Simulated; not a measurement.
# LiCs2F6Ga, a composed functional: a self-consistent calculation at fixed positions

Program: an electronic-structure code (development build), plane waves with its own PAW datasets. The cell is strained, with displaced atoms. It was generated, and needn't be a real material.

## Input

Lengths are in Å, energies in eV and positions fractional. Keys for the starting density, mixing and convergence are left out.

```yaml
crystal:
  lattice:
    - [3.053697, 5.381861, -0.013442]
    - [-2.994621, 5.347753, 0.046061]
    - [-0.048429, 0.015328, 5.078938]
  atoms:
    - { symbol: Li, position: [0.998304, 0.992415, 0.504816] }
    - { symbol: Cs, position: [0.341178, 0.334442, 0.277503] }
    - { symbol: Cs, position: [0.688125, 0.63595, 0.742893] }
    - { symbol: F, position: [0.128718, 0.128226, 0.764373] }
    - { symbol: F, position: [0.699671, 0.157533, 0.751861] }
    - { symbol: F, position: [0.155005, 0.713411, 0.762889] }
    - { symbol: F, position: [0.261938, 0.872935, 0.242351] }
    - { symbol: F, position: [0.878506, 0.866786, 0.259233] }
    - { symbol: F, position: [0.871416, 0.277796, 0.233562] }
    - { symbol: Ga, position: [0.008235, 0.993657, 0.033676] }
kpoints:
  mp_grid: { grid: [4, 4, 4], shift: [0.5, 0.0, 0.0] }
magnetization:
  spin_polarized: false
scf:
  occupations: { method: fermi_dirac, width: 0.0158 }
  lower_state_search: "off"
hamiltonian:
  pseudopotentials: { kind: paw }
  xc: { exchange: r2scan, correlation: pbe }
basis:
  ecutwfc: 500
```

## Result

- Free energy: -20236.9204 eV per cell, -2023.6920 eV per atom (its zero depends on the PAW datasets)
- Energy extrapolated to zero smearing: -20236.9204 eV per cell
- Valence electrons: 76
- k-points at the start of the run: 32
- Spin: not polarised

Electrons near each atom are the smooth valence density's integral over a sphere (radii in Å: Li 1.40, Cs 1.40, F 0.96, Ga 1.40). The spheres may overlap, only waves up to 11 Å⁻¹ are summed, and the values aren't ionic charges.

| Atom | Electrons |
|---|---|
| Li 1 | 4.23 |
| Cs 2 | 6.72 |
| Cs 3 | 6.71 |
| F 4 | 6.78 |
| F 5 | 6.74 |
| F 6 | 6.76 |
| F 7 | 6.87 |
| F 8 | 6.83 |
| F 9 | 6.81 |
| Ga 10 | 13.82 |

Long-wave Fourier components of the smooth valence density, as its integral over the cell times exp(-iG·r), in electrons:

| h k l | d, Å | Re | Im |
|---|---|---|---|
| 1 1 0 | 5.364 | 24.4 | -0.21 |
| 1 0 0 | 5.293 | 22.8 | -1.24 |
| 0 1 0 | 5.243 | 20.9 | -0.88 |
| 0 0 1 | 5.078 | 8.83 | -1.97 |
| 1 1 1 | 3.699 | 9.78 | -3.72 |
| 1 0 -1 | 3.690 | 10.1 | 2.84 |
| 0 1 1 | 3.684 | 7.86 | -3.62 |
| 1 1 -1 | 3.676 | 7.91 | -0.14 |
| 1 0 1 | 3.639 | 7.36 | -4.65 |
| 0 1 -1 | 3.612 | 8.17 | 3.79 |
| 2 1 0 | 3.094 | 10.4 | -3.78 |
| 1 2 0 | 3.063 | 9.81 | 0.42 |
| 1 -1 0 | 3.024 | 8.33 | -3.45 |
| 2 2 0 | 2.682 | -6.67 | 0.27 |

This state isn't known to be the ground state.
